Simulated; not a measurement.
# Sr4Fe4Ir4, PBEsol: a self-consistent calculation at fixed positions

Program: an electronic-structure code (development build), plane waves with its own PAW datasets. The cell is a known structure type with other elements put in, then strained and with its atoms displaced. It was generated, and needn't be a real material.

## Input

Lengths are in Å, energies in eV and positions fractional. Keys for the starting density, mixing and convergence are left out.

```yaml
crystal:
  lattice:
    - [5.492198, 0.00355, -0.005775]
    - [0.002588, 4.078706, -0.101996]
    - [-0.011496, -0.278556, 11.174035]
  atoms:
    - { symbol: Sr, position: [0.117099, 0.248873, 0.358332] }
    - { symbol: Sr, position: [0.394735, 0.744029, 0.844219] }
    - { symbol: Sr, position: [0.624386, 0.251096, 0.15369] }
    - { symbol: Sr, position: [0.891682, 0.766565, 0.643443] }
    - { symbol: Fe, position: [0.105867, 0.26349, 0.044281] }
    - { symbol: Fe, position: [0.40904, 0.758701, 0.543019] }
    - { symbol: Fe, position: [0.59357, 0.24503, 0.440596] }
    - { symbol: Fe, position: [0.907056, 0.760662, 0.962303] }
    - { symbol: Ir, position: [0.360202, 0.241818, 0.632916] }
    - { symbol: Ir, position: [0.145406, 0.734652, 0.129348] }
    - { symbol: Ir, position: [0.850097, 0.290887, 0.874432] }
    - { symbol: Ir, position: [0.632413, 0.773171, 0.370344] }
kpoints:
  mp_grid: { grid: [4, 5, 2], shift: [0.0, 0.0, 0.0] }
magnetization:
  spin_polarized: false
scf:
  occupations: { method: fermi_dirac }
  lower_state_search: "off"
hamiltonian:
  pseudopotentials: { kind: paw }
  xc: pbesol
basis:
  ecutwfc: 420
```

## Result

- Free energy: -78954.8443 eV per cell, -6579.5704 eV per atom (its zero depends on the PAW datasets)
- Energy extrapolated to zero smearing: -78954.5796 eV per cell
- Valence electrons: 172
- k-points at the start of the run: 22
- Spin: not polarised

Electrons near each atom are the smooth valence density's integral over a sphere (radii in Å: Sr 1.40, Fe 1.40, Ir 1.40). The spheres may overlap, only waves up to 11 Å⁻¹ are summed, and the values aren't ionic charges.

| Atom | Electrons |
|---|---|
| Sr 1 | 8.15 |
| Sr 2 | 8.13 |
| Sr 3 | 8.14 |
| Sr 4 | 8.11 |
| Fe 5 | 16.51 |
| Fe 6 | 16.45 |
| Fe 7 | 16.66 |
| Fe 8 | 16.53 |
| Ir 9 | 16.07 |
| Ir 10 | 16.19 |
| Ir 11 | 16.12 |
| Ir 12 | 16.33 |

Long-wave Fourier components of the smooth valence density, as its integral over the cell times exp(-iG·r), in electrons:

| h k l | d, Å | Re | Im |
|---|---|---|---|
| 0 0 1 | 11.164 | 0.03 | -2.05 |
| 0 0 2 | 5.582 | 35.8 | 1.36 |
| 1 0 0 | 5.492 | -2.24 | -0.58 |
| 1 0 -1 | 4.932 | 54.4 | 0.00 |
| 1 0 1 | 4.924 | 55.7 | 0.82 |
| 0 1 0 | 4.075 | -0.63 | 0.14 |
| 1 0 -2 | 3.919 | 42.1 | 3.06 |
| 1 0 2 | 3.911 | -35.8 | -3.91 |
| 0 1 -1 | 3.891 | -7.42 | 1.01 |
| 0 1 1 | 3.768 | -5.44 | -1.60 |
| 0 0 3 | 3.721 | 4.15 | -3.71 |
| 0 1 -2 | 3.372 | -2.20 | 2.26 |
| 1 1 0 | 3.274 | -4.05 | 1.02 |
| 1 -1 0 | 3.271 | -4.08 | 0.28 |

This state isn't known to be the ground state.
